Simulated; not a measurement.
# CoGe, PBE: a self-consistent calculation at fixed positions

Program: an electronic-structure code (development build), plane waves with its own PAW datasets. The system is an isolated atom, molecule or cluster in a periodic box.

## Input

Lengths are in Å, energies in eV and positions fractional. Keys for the starting density, mixing and convergence are left out.

```yaml
crystal:
  lattice:
    - [12.133063, 0.0, 0.0]
    - [0.0, 9.703122, 0.0]
    - [0.0, 0.0, 9.214795]
  atoms:
    - { symbol: Co, position: [0.293333, 0.631723, 0.144538] }
    - { symbol: Ge, position: [0.178096, 0.767114, 0.243458] }
kpoints:
  mp_grid: { grid: [1, 1, 1], shift: [0.0, 0.0, 0.0] }
magnetization:
  spin_polarized: false
scf:
  occupations: { method: fermi_dirac, width: 0.0121 }
  lower_state_search: "off"
hamiltonian:
  pseudopotentials: { kind: paw }
  xc: pbe
basis:
  ecutwfc: 420
```

## Result

- Free energy: -9414.8877 eV per cell, -4707.4438 eV per atom (its zero depends on the PAW datasets)
- Energy extrapolated to zero smearing: -9414.8714 eV per cell
- Valence electrons: 31
- k-points at the start of the run: 1
- Spin: not polarised

Electrons near each atom are the smooth valence density's integral over a sphere (radii in Å: Co 1.39, Ge 1.40). The spheres may overlap, only waves up to 11 Å⁻¹ are summed, and the values aren't ionic charges.

| Atom | Electrons |
|---|---|
| Co 1 | 16.27 |
| Ge 2 | 12.72 |

Long-wave Fourier components of the smooth valence density, as its integral over the cell times exp(-iG·r), in electrons:

| h k l | d, Å | Re | Im |
|---|---|---|---|
| 1 0 0 | 12.133 | 1.49 | -28.2 |
| 0 1 0 | 9.703 | -9.64 | 25.4 |
| 0 0 1 | 9.215 | 10.6 | -26.2 |
| 1 1 0 | 7.578 | 26.5 | 11.7 |
| 1 -1 0 | 7.578 | -19.6 | 6.80 |
| 1 0 1 | 7.338 | -26.2 | -12.2 |
| 1 0 -1 | 7.338 | 21.4 | -7.71 |
| 0 1 1 | 6.682 | 15.4 | 14.8 |
| 0 1 -1 | 6.682 | -28.4 | 0.64 |
| 2 0 0 | 6.066 | -21.1 | -1.79 |
| 1 1 1 | 5.853 | 18.7 | -18.1 |
| 1 1 -1 | 5.853 | -0.80 | 27.0 |
| 1 -1 1 | 5.853 | -1.73 | 24.8 |
| 1 -1 -1 | 5.853 | -9.49 | -9.21 |

This state isn't known to be the ground state.
